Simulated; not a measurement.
# Eu2Cl4, PBE +U: a self-consistent calculation at fixed positions

Program: an electronic-structure code (development build), plane waves with its own PAW datasets. The cell is a known structure type with other elements put in, at an estimated volume. It was generated, and needn't be a real material.

## Input

Lengths are in Å, energies in eV and positions fractional. Keys for the starting density, mixing and convergence are left out.

```yaml
crystal:
  lattice:
    - [3.41255015, 3.41255015, 0.0]
    - [-3.41255015, 3.41255015, 0.0]
    - [0.0, 0.0, 6.8251003]
  atoms:
    - { symbol: Eu, position: [0.0, 0.0, 0.0], spin: 7.0 }
    - { symbol: Eu, position: [0.5, 0.5, 0.5], spin: 7.0 }
    - { symbol: Cl, position: [0.5, 0.0, 0.25] }
    - { symbol: Cl, position: [0.0, 0.5, 0.75] }
    - { symbol: Cl, position: [0.5, 0.0, 0.75] }
    - { symbol: Cl, position: [0.0, 0.5, 0.25] }
kpoints:
  mp_grid: { grid: [4, 4, 3], shift: [0.5, 0.5, 0.0] }
magnetization:
  spin_polarized: true
scf:
  occupations: { method: fermi_dirac, width: 0.0106 }
hamiltonian:
  pseudopotentials: { kind: paw }
  xc: pbe
  hubbard:
    projectors: all-electron-ortho-atomic
    sites: [{ species: Eu, l: f, u_eff: 4.51 }]
basis:
  ecutwfc: 420
```

## Result

- Free energy: -21864.9737 eV per cell, -3644.1623 eV per atom (its zero depends on the PAW datasets)
- Energy extrapolated to zero smearing: -21864.9737 eV per cell
- Valence electrons: 62
- k-points at the start of the run: 6
- Spin: collinear
- Total spin moment of the cell: about 14.0 μB

Electrons near each atom are the smooth valence density's integral over a sphere (radii in Å: Eu 1.40, Cl 1.28). The spheres may overlap, only waves up to 11 Å⁻¹ are summed, and the values aren't ionic charges. The spin moments are the program's own, from other spheres that don't overlap.

| Atom | Electrons | Spin moment, μB |
|---|---|---|
| Eu 1 | 14.82 | 6.89 |
| Eu 2 | 14.82 | 6.89 |
| Cl 3 | 6.28 | -0.01 |
| Cl 4 | 6.28 | -0.01 |
| Cl 5 | 6.28 | -0.01 |
| Cl 6 | 6.28 | -0.01 |

Long-wave Fourier components of the smooth valence density, as the integral over the cell of the density times exp(-iG·r), in electrons:

| h k l | d, Å | Re | Im |
|---|---|---|---|
| 0 1 1 | 3.941 | 23.8 | 0.00 |
| 0 1 -1 | 3.941 | 23.8 | 0.00 |
| 1 0 1 | 3.941 | 23.8 | 0.00 |
| 1 0 -1 | 3.941 | 23.8 | 0.00 |
| 0 0 2 | 3.413 | 4.95 | 0.00 |
| 1 1 0 | 3.413 | 4.95 | 0.00 |
| 1 -1 0 | 3.413 | 4.95 | 0.00 |
| 0 2 0 | 2.413 | 25.4 | 0.00 |
| 1 1 2 | 2.413 | 25.4 | 0.00 |
| 1 1 -2 | 2.413 | 25.4 | 0.00 |
| 1 -1 2 | 2.413 | 25.4 | 0.00 |
| 1 -1 -2 | 2.413 | 25.4 | 0.00 |
| 2 0 0 | 2.413 | 25.4 | 0.00 |
| 0 1 3 | 2.058 | 12.7 | 0.00 |

This state isn't known to be the ground state.
